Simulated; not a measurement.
# Cl2N2Ti2, PBE: a self-consistent calculation at fixed positions

Program: an electronic-structure code (development build), plane waves with its own PAW datasets. The cell is strained, with displaced atoms. It was generated, and needn't be a real material.

## Input

Lengths are in Å, energies in eV and positions fractional. Keys for the starting density, mixing and convergence are left out.

```yaml
crystal:
  lattice:
    - [3.983917, -0.007803, 0.004255]
    - [-0.006457, 3.196351, 0.015682]
    - [0.008434, 0.03756, 7.924085]
  atoms:
    - { symbol: Cl, position: [0.998659, 0.97747, 0.313086] }
    - { symbol: Cl, position: [0.479262, 0.524456, 0.648933] }
    - { symbol: "N", position: [0.985588, 0.015229, 0.95395] }
    - { symbol: "N", position: [0.495921, 0.564754, 0.061663] }
    - { symbol: Ti, position: [0.002616, 0.448527, 0.100851] }
    - { symbol: Ti, position: [0.512345, 0.060385, 0.91701] }
kpoints:
  mp_grid: { grid: [5, 6, 3], shift: [0.5, 0.0, 0.0] }
magnetization:
  spin_polarized: false
scf:
  occupations: { method: fermi_dirac }
  lower_state_search: "off"
hamiltonian:
  pseudopotentials: { kind: paw }
  xc: pbe
basis:
  ecutwfc: 420
```

## Result

- Free energy: -7934.5913 eV per cell, -1322.4319 eV per atom (its zero depends on the PAW datasets)
- Energy extrapolated to zero smearing: -7934.5908 eV per cell
- Valence electrons: 48
- k-points at the start of the run: 46
- Spin: not polarised

Electrons near each atom are the smooth valence density's integral over a sphere (radii in Å: Cl 1.28, N 1.02, Ti 1.40). The spheres may overlap, only waves up to 11 Å⁻¹ are summed, and the values aren't ionic charges.

| Atom | Electrons |
|---|---|
| Cl 1 | 6.31 |
| Cl 2 | 6.15 |
| N 3 | 5.07 |
| N 4 | 5.01 |
| Ti 5 | 11.92 |
| Ti 6 | 11.61 |

Long-wave Fourier components of the smooth valence density, as its integral over the cell times exp(-iG·r), in electrons:

| h k l | d, Å | Re | Im |
|---|---|---|---|
| 0 0 1 | 7.924 | 20.9 | -2.16 |
| 1 0 0 | 3.984 | 0.07 | 0.24 |
| 0 0 2 | 3.962 | 8.58 | -2.70 |
| 1 0 1 | 3.562 | 0.48 | -12.6 |
| 1 0 -1 | 3.556 | 0.59 | 14.6 |
| 0 1 0 | 3.196 | 0.11 | -3.05 |
| 0 1 1 | 2.974 | 1.93 | -0.26 |
| 0 1 -1 | 2.954 | 0.74 | -7.19 |
| 1 0 2 | 2.812 | -3.52 | -2.65 |
| 1 0 -2 | 2.806 | -1.11 | 3.77 |
| 0 0 3 | 2.641 | 6.68 | 1.88 |
| 0 1 2 | 2.499 | 1.80 | 16.5 |
| 1 -1 0 | 2.498 | -1.17 | 2.41 |
| 1 1 0 | 2.488 | -0.70 | 0.06 |

This state isn't known to be the ground state.
